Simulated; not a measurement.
# GeH4, r2SCAN: a self-consistent calculation at fixed positions

Program: an electronic-structure code (development build), plane waves with its own PAW datasets. The system is an isolated atom, molecule or cluster in a periodic box.

## Input

Lengths are in Å, energies in eV and positions fractional. Keys for the starting density, mixing and convergence are left out.

```yaml
crystal:
  lattice:
    - [10.673129, 0.0, 0.0]
    - [0.0, 11.399159, 0.0]
    - [0.0, 0.0, 10.879523]
  atoms:
    - { symbol: Ge, position: [0.532914789, 0.494969184, 0.501887067], spin: 1.0 }
    - { symbol: H, position: [0.586168047, 0.602941745, 0.441998085], spin: 0.0 }
    - { symbol: H, position: [0.608691907, 0.453204542, 0.597838791], spin: 0.0 }
    - { symbol: H, position: [0.391308093, 0.519996712, 0.543427407], spin: 0.0 }
    - { symbol: H, position: [0.51606142, 0.397058255, 0.402161209], spin: 0.0 }
kpoints:
  mp_grid: { grid: [1, 1, 1], shift: [0.0, 0.0, 0.0] }
magnetization:
  spin_polarized: true
scf:
  occupations: { method: gaussian, width: 0.0122 }
hamiltonian:
  pseudopotentials: { kind: paw }
  xc: r2scan
basis:
  ecutwfc: 500
total_charge: -1
```

## Result

- Free energy: -4367.1755 eV per cell, -873.4351 eV per atom (its zero depends on the PAW datasets)
- Energy extrapolated to zero smearing: -4367.1755 eV per cell
- Valence electrons: 19
- k-points at the start of the run: 1
- Spin: collinear, with every site's spin moment under 0.01 μB

Electrons near each atom are the smooth valence density's integral over a sphere (radii in Å: Ge 1.40, H 0.66). The spheres may overlap, only waves up to 11 Å⁻¹ are summed, and the values aren't ionic charges.

| Atom | Electrons |
|---|---|
| Ge 1 | 13.65 |
| H 2 | 0.71 |
| H 3 | 0.78 |
| H 4 | 0.66 |
| H 5 | 0.68 |

Long-wave Fourier components of the smooth valence density, as its integral over the cell times exp(-iG·r), in electrons:

| h k l | d, Å | Re | Im |
|---|---|---|---|
| 0 1 0 | 11.399 | -17.1 | -0.60 |
| 0 0 1 | 10.880 | -17.0 | 0.07 |
| 1 0 0 | 10.673 | -16.5 | 3.38 |
| 0 1 1 | 7.870 | 16.0 | 0.22 |
| 0 1 -1 | 7.870 | 16.0 | 0.68 |
| 1 1 0 | 7.791 | 15.7 | -2.48 |
| 1 -1 0 | 7.791 | 15.5 | -3.72 |
| 1 0 1 | 7.619 | 15.6 | -2.99 |
| 1 0 -1 | 7.619 | 15.5 | -3.19 |
| 1 1 1 | 6.334 | -14.7 | 2.65 |
| 1 1 -1 | 6.334 | -14.9 | 2.12 |
| 1 -1 1 | 6.334 | -14.7 | 3.22 |
| 1 -1 -1 | 6.334 | -14.6 | 3.49 |
| 0 2 0 | 5.700 | 14.4 | 1.07 |

This state isn't known to be the ground state.
